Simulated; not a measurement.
# Tb6Cu4Ge6, PBE: a self-consistent calculation at fixed positions

Program: an electronic-structure code (development build), plane waves with its own PAW datasets. The cell is a known structure type with other elements put in, at an estimated volume. It was generated, and needn't be a real material.

## Input

Lengths are in Å, energies in eV and positions fractional. Keys for the starting density, mixing and convergence are left out.

```yaml
crystal:
  lattice:
    - [6.768346, 0.0, 0.0]
    - [0.0, 6.768346, 0.0]
    - [0.0, 0.0, 6.816621]
  atoms:
    - { symbol: Tb, position: [0.75, 0.25, 0.25] }
    - { symbol: Tb, position: [0.25, 0.75, 0.75] }
    - { symbol: Cu, position: [0.0, 0.0, 0.0] }
    - { symbol: Cu, position: [0.5, 0.0, 0.5] }
    - { symbol: Cu, position: [0.5, 0.5, 0.0] }
    - { symbol: Cu, position: [0.0, 0.5, 0.5] }
    - { symbol: Ge, position: [0.25, 0.25, 0.25] }
    - { symbol: Ge, position: [0.25, 0.25, 0.75] }
    - { symbol: Ge, position: [0.75, 0.75, 0.75] }
    - { symbol: Ge, position: [0.75, 0.75, 0.25] }
    - { symbol: Tb, position: [0.0, 0.0, 0.5] }
    - { symbol: Tb, position: [0.5, 0.0, 0.0] }
    - { symbol: Tb, position: [0.5, 0.5, 0.5] }
    - { symbol: Tb, position: [0.0, 0.5, 0.0] }
    - { symbol: Ge, position: [0.25, 0.75, 0.25] }
    - { symbol: Ge, position: [0.75, 0.25, 0.75] }
kpoints:
  mp_grid: { grid: [3, 3, 3], shift: [0.0, 0.0, 0.5] }
magnetization:
  spin_polarized: false
scf:
  occupations: { method: fermi_dirac }
  lower_state_search: "off"
hamiltonian:
  pseudopotentials: { kind: paw }
  xc: pbe
basis:
  ecutwfc: 420
```

## Result

- Free energy: -111906.6198 eV per cell, -6994.1637 eV per atom (its zero depends on the PAW datasets)
- Energy extrapolated to zero smearing: -111904.6015 eV per cell
- Valence electrons: 274
- k-points at the start of the run: 6
- Spin: not polarised

Electrons near each atom are the smooth valence density's integral over a sphere (radii in Å: Tb 1.40, Cu 1.40, Ge 1.40). The spheres may overlap, only waves up to 11 Å⁻¹ are summed, and the values aren't ionic charges.

| Atom | Electrons |
|---|---|
| Tb 1 | 17.12 |
| Tb 2 | 17.12 |
| Cu 3 | 18.31 |
| Cu 4 | 18.31 |
| Cu 5 | 18.31 |
| Cu 6 | 18.31 |
| Ge 7 | 12.83 |
| Ge 8 | 12.83 |
| Ge 9 | 12.83 |
| Ge 10 | 12.83 |
| Tb 11 | 17.01 |
| Tb 12 | 17.01 |
| Tb 13 | 17.01 |
| Tb 14 | 17.01 |
| Ge 15 | 12.83 |
| Ge 16 | 12.83 |

Long-wave Fourier components of the smooth valence density, as its integral over the cell times exp(-iG·r), in electrons:

| h k l | d, Å | Re | Im |
|---|---|---|---|
| 0 1 1 | 4.803 | -6.75 | 0.00 |
| 0 1 -1 | 4.803 | 6.75 | 0.00 |
| 1 0 1 | 4.803 | 6.75 | 0.00 |
| 1 0 -1 | 4.803 | -6.75 | 0.00 |
| 1 1 0 | 4.786 | 6.72 | 0.00 |
| 1 -1 0 | 4.786 | -6.72 | 0.00 |
| 1 1 1 | 3.917 | 9.00 | 0.00 |
| 1 1 -1 | 3.917 | 9.00 | 0.00 |
| 1 -1 1 | 3.917 | 9.00 | 0.00 |
| 1 -1 -1 | 3.917 | 9.00 | 0.00 |
| 0 0 2 | 3.408 | 24.8 | 0.00 |
| 0 2 0 | 3.384 | 24.7 | 0.00 |
| 2 0 0 | 3.384 | 24.7 | 0.00 |
| 1 1 2 | 2.776 | -3.36 | 0.00 |

This state isn't known to be the ground state.
